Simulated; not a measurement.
# Mn3ZnN, HSE06: a self-consistent calculation at fixed positions

Program: an electronic-structure code (development build), plane waves with its own PAW datasets. The cell matches entry 1009051 of the Crystallography Open Database, at 1.045 times its volume per atom.

## Input

Lengths are in Å, energies in eV and positions fractional. Keys for the starting density, mixing and convergence are left out.

```yaml
crystal:
  lattice:
    - [3.95998227, 0.0, 0.0]
    - [0.0, 3.95998227, 0.0]
    - [0.0, 0.0, 3.95998227]
  atoms:
    - { symbol: Mn, position: [0.0, 0.5, 0.5], spin: 3.15 }
    - { symbol: Mn, position: [0.5, 0.0, 0.5], spin: 3.15 }
    - { symbol: Mn, position: [0.5, 0.5, 0.0], spin: 3.15 }
    - { symbol: Zn, position: [0.0, 0.0, 0.0] }
    - { symbol: "N", position: [0.5, 0.5, 0.5] }
  symmetry: { detect: false, time_reversal: true }
kpoints:
  mp_grid: { grid: [3, 3, 3], shift: [0, 0, 0] }
magnetization:
  spin_polarized: true
scf:
  occupations: { method: fermi_dirac }
hamiltonian:
  pseudopotentials: { kind: paw }
  xc: hse06
basis:
  ecutwfc: 420
```

## Result

The hybrid ran on the mesh above. Its free energy and density were then corrected to a 5×5×5 mesh, by adding the change that a PBE run showed between the two meshes.

- Free energy: -15398.0849 eV per cell, -3079.6170 eV per atom (its zero depends on the PAW datasets)
- Valence electrons: 62
- k-points at the start of the run: 14
- Spin: collinear
- Total spin moment of the cell: about 3.6 μB

Electrons near each atom are the smooth valence density's integral over a sphere (radii in Å: Mn 1.40, Zn 1.40, N 1.02). The spheres may overlap, only waves up to 11 Å⁻¹ are summed, and the values aren't ionic charges. The spin moments are the program's own, from other spheres that don't overlap.

| Atom | Electrons | Spin moment, μB |
|---|---|---|
| Mn 1 | 14.69 | -3.46 |
| Mn 2 | 14.69 | 3.45 |
| Mn 3 | 14.69 | 3.45 |
| Zn 4 | 11.42 | -0.06 |
| N 5 | 5.20 | -0.04 |

Long-wave Fourier components of the smooth valence density, as its integral over the cell times exp(-iG·r), in electrons:

| h k l | d, Å | Re | Im |
|---|---|---|---|
| 0 0 1 | 3.960 | -6.21 | 0.00 |
| 0 1 0 | 3.960 | -6.21 | 0.00 |
| 1 0 0 | 3.960 | -6.20 | 0.00 |
| 0 1 1 | 2.800 | 1.39 | 0.00 |
| 0 1 -1 | 2.800 | 1.39 | 0.00 |
| 1 0 1 | 2.800 | 1.43 | 0.00 |
| 1 0 -1 | 2.800 | 1.43 | 0.00 |
| 1 1 0 | 2.800 | 1.43 | 0.00 |
| 1 -1 0 | 2.800 | 1.43 | 0.00 |
| 1 1 1 | 2.286 | 29.9 | 0.00 |
| 1 1 -1 | 2.286 | 29.9 | 0.00 |
| 1 -1 1 | 2.286 | 29.9 | 0.00 |
| 1 -1 -1 | 2.286 | 29.9 | 0.00 |
| 0 0 2 | 1.980 | 30.8 | 0.00 |

This state isn't known to be the ground state.
